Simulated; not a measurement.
# Lu2OsHo6, RPBE: a self-consistent calculation at fixed positions

Program: an electronic-structure code (development build), plane waves with its own PAW datasets. The cell is a known structure type with other elements put in, at an estimated volume. It was generated, and needn't be a real material.

## Input

Lengths are in Å, energies in eV and positions fractional. Keys for the starting density, mixing and convergence are left out.

```yaml
crystal:
  lattice:
    - [7.956045, 0.0, 0.0]
    - [-3.978022, 6.890141, 0.0]
    - [0.0, 0.0, 4.030701]
  atoms:
    - { symbol: Lu, position: [0.3333, 0.6667, 0.0] }
    - { symbol: Lu, position: [0.6667, 0.3333, 0.0] }
    - { symbol: Os, position: [0.0, 0.0, 0.5] }
    - { symbol: Ho, position: [0.6126, 0.0, 0.5] }
    - { symbol: Ho, position: [0.3874, 0.3874, 0.5] }
    - { symbol: Ho, position: [0.0, 0.6126, 0.5] }
    - { symbol: Ho, position: [0.2386, 0.0, 0.0] }
    - { symbol: Ho, position: [0.7614, 0.7614, 0.0] }
    - { symbol: Ho, position: [0.0, 0.2386, 0.0] }
kpoints:
  mp_grid: { grid: [3, 3, 5], shift: [0.0, 0.0, 0.0] }
magnetization:
  spin_polarized: false
scf:
  occupations: { method: fermi_dirac, width: 0.0167 }
  lower_state_search: "off"
hamiltonian:
  pseudopotentials: { kind: paw }
  xc: rpbe
basis:
  ecutwfc: 420
```

## Result

- Free energy: -108853.5767 eV per cell, -12094.8419 eV per atom (its zero depends on the PAW datasets)
- Energy extrapolated to zero smearing: -108853.4677 eV per cell
- Valence electrons: 192
- k-points at the start of the run: 12
- Spin: not polarised

Electrons near each atom are the smooth valence density's integral over a sphere (radii in Å: Lu 1.40, Os 1.40, Ho 1.40). The spheres may overlap, only waves up to 11 Å⁻¹ are summed, and the values aren't ionic charges.

| Atom | Electrons |
|---|---|
| Lu 1 | 23.09 |
| Lu 2 | 23.09 |
| Os 3 | 15.03 |
| Ho 4 | 19.07 |
| Ho 5 | 19.07 |
| Ho 6 | 19.07 |
| Ho 7 | 19.21 |
| Ho 8 | 19.21 |
| Ho 9 | 19.21 |

Long-wave Fourier components of the smooth valence density, as its integral over the cell times exp(-iG·r), in electrons:

| h k l | d, Å | Re | Im |
|---|---|---|---|
| 0 1 0 | 6.890 | 3.28 | 0.00 |
| 1 0 0 | 6.890 | 3.28 | 0.00 |
| 1 -1 0 | 6.890 | 3.26 | 0.00 |
| 0 0 1 | 4.031 | 28.1 | 0.00 |
| 1 1 0 | 3.978 | 15.7 | 6.94 |
| 2 -1 0 | 3.978 | 15.7 | -6.94 |
| 1 -2 0 | 3.978 | 15.7 | 6.94 |
| 0 1 1 | 3.479 | -4.26 | 0.00 |
| 0 1 -1 | 3.479 | -4.26 | 0.00 |
| 1 0 1 | 3.479 | -4.26 | 0.00 |
| 1 0 -1 | 3.479 | -4.26 | 0.00 |
| 1 -1 1 | 3.479 | -4.28 | 0.00 |
| 1 -1 -1 | 3.479 | -4.28 | 0.00 |
| 0 2 0 | 3.445 | -3.19 | 0.00 |

This state isn't known to be the ground state.
